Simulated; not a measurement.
# FeCl2, PBE with spin-orbit coupling: a self-consistent calculation at fixed positions

Program: an electronic-structure code (development build), plane waves with its own PAW datasets. The cell is strained, with displaced atoms. It was generated, and needn't be a real material.

## Input

Lengths are in Å, energies in eV and positions fractional. Keys for the starting density, mixing and convergence are left out.

```yaml
crystal:
  lattice:
    - [3.717429, -0.053879, -0.067214]
    - [-1.905375, 3.249128, 0.125663]
    - [-0.07664, -1.977723, 5.681659]
  atoms:
    - { symbol: Fe, position: [0.9963, 0.006278, 0.999189], spin: 4, spin_axis: [-0.01274, -0.32872, 0.94434] }
    - { symbol: Cl, position: [0.568574, 0.194625, 0.76513] }
    - { symbol: Cl, position: [0.40033, 0.836978, 0.251243] }
kpoints:
  mp_grid: { grid: [6, 6, 3], shift: [0.5, 0.5, 0.5] }
magnetization:
  noncollinear: true
  spin_orbit: true
scf:
  occupations: { method: gaussian, width: 0.0133 }
hamiltonian:
  pseudopotentials: { kind: paw_fr }
  xc: pbe
basis:
  ecutwfc: 420
```

## Result

- Free energy: -6641.4999 eV per cell, -2213.8333 eV per atom (its zero depends on the PAW datasets)
- Energy extrapolated to zero smearing: -6641.4998 eV per cell
- Valence electrons: 30
- k-points at the start of the run: 108
- Spin: spinor wavefunctions
- Total spin moment of the cell: about (0.7, -2.6, 2.9) μB

Electrons near each atom are the smooth valence density's integral over a sphere (radii in Å: Fe 1.40, Cl 1.28). The spheres may overlap, only waves up to 11 Å⁻¹ are summed, and the values aren't ionic charges. The spin moments are the program's own, under a smooth weight round each atom that overlaps its neighbours', so an atom can show some of a neighbour's spin and they needn't add up to the total.

| Atom | Electrons | Spin moment (x, y, z), μB |
|---|---|---|
| Fe 1 | 14.94 | 0.58, -2.23, 2.47 |
| Cl 2 | 6.22 | 0.03, -0.11, 0.12 |
| Cl 3 | 6.20 | 0.03, -0.11, 0.12 |

Long-wave Fourier components of the smooth valence density, as the integral over the cell of the density times exp(-iG·r), in electrons:

| h k l | d, Å | Re | Im |
|---|---|---|---|
| 0 0 1 | 5.733 | 14.7 | 0.03 |
| 1 -1 0 | 3.235 | 5.42 | -0.53 |
| 0 1 -1 | 3.130 | 5.01 | -0.20 |
| 1 0 0 | 3.125 | 5.16 | -0.36 |
| 0 1 0 | 3.072 | 14.5 | -0.75 |
| 1 -1 1 | 2.986 | 14.8 | 1.28 |
| 1 0 -1 | 2.984 | 14.4 | 0.67 |
| 0 0 2 | 2.867 | 4.57 | 0.79 |
| 1 -1 -1 | 2.674 | 7.12 | -0.28 |
| 1 0 1 | 2.554 | 7.31 | 0.14 |
| 0 1 -2 | 2.508 | 7.44 | -0.51 |
| 0 1 1 | 2.420 | 14.2 | -0.99 |
| 1 0 -2 | 2.337 | 13.5 | 0.91 |
| 1 -1 2 | 2.296 | 13.2 | 1.04 |

This state isn't known to be the ground state.
